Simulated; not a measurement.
# As4Fe2, LDA: a self-consistent calculation at fixed positions

Program: an electronic-structure code (development build), plane waves with its own PAW datasets. The cell is a known structure type with other elements put in, at an estimated volume. It was generated, and needn't be a real material.

## Input

Lengths are in Å, energies in eV and positions fractional. Keys for the starting density, mixing and convergence are left out.

```yaml
crystal:
  lattice:
    - [3.660732, 0.0, 0.0]
    - [0.0, 3.660732, 0.0]
    - [0.0, 0.0, 7.497674]
  atoms:
    - { symbol: As, position: [0.0, 0.5, 0.33] }
    - { symbol: As, position: [0.5, 0.0, 0.67] }
    - { symbol: As, position: [0.0, 0.0, 0.0] }
    - { symbol: As, position: [0.5, 0.5, 0.0] }
    - { symbol: Fe, position: [0.0, 0.5, 0.735] }
    - { symbol: Fe, position: [0.5, 0.0, 0.265] }
kpoints:
  mp_grid: { grid: [5, 5, 3], shift: [0.5, 0.5, 0.5] }
magnetization:
  spin_polarized: false
scf:
  occupations: { method: fermi_dirac }
  lower_state_search: "off"
hamiltonian:
  pseudopotentials: { kind: paw }
  xc: lda
basis:
  ecutwfc: 420
```

## Result

- Free energy: -27931.4104 eV per cell, -4655.2351 eV per atom (its zero depends on the PAW datasets)
- Energy extrapolated to zero smearing: -27931.2468 eV per cell
- Valence electrons: 92
- k-points at the start of the run: 12
- Spin: not polarised

Electrons near each atom are the smooth valence density's integral over a sphere (radii in Å: As 1.40, Fe 1.40). The spheres may overlap, only waves up to 11 Å⁻¹ are summed, and the values aren't ionic charges.

| Atom | Electrons |
|---|---|
| As 1 | 13.92 |
| As 2 | 13.92 |
| As 3 | 14.22 |
| As 4 | 14.22 |
| Fe 5 | 15.57 |
| Fe 6 | 15.57 |

Long-wave Fourier components of the smooth valence density, as its integral over the cell times exp(-iG·r), in electrons:

| h k l | d, Å | Re | Im |
|---|---|---|---|
| 0 0 1 | 7.498 | 11.5 | 0.00 |
| 0 0 2 | 3.749 | -14.5 | 0.00 |
| 0 1 1 | 3.290 | 0.00 | -5.40 |
| 0 1 -1 | 3.290 | 0.00 | 5.40 |
| 1 0 1 | 3.290 | 0.00 | 5.40 |
| 1 0 -1 | 3.290 | 0.00 | -5.40 |
| 0 1 2 | 2.619 | 0.00 | -11.5 |
| 0 1 -2 | 2.619 | 0.00 | 11.5 |
| 1 0 2 | 2.619 | 0.00 | 11.5 |
| 1 0 -2 | 2.619 | 0.00 | -11.5 |
| 1 1 0 | 2.588 | -20.7 | 0.00 |
| 1 -1 0 | 2.588 | -20.7 | 0.00 |
| 0 0 3 | 2.499 | 40.6 | 0.00 |
| 1 1 1 | 2.447 | 27.3 | 0.00 |

This state isn't known to be the ground state.
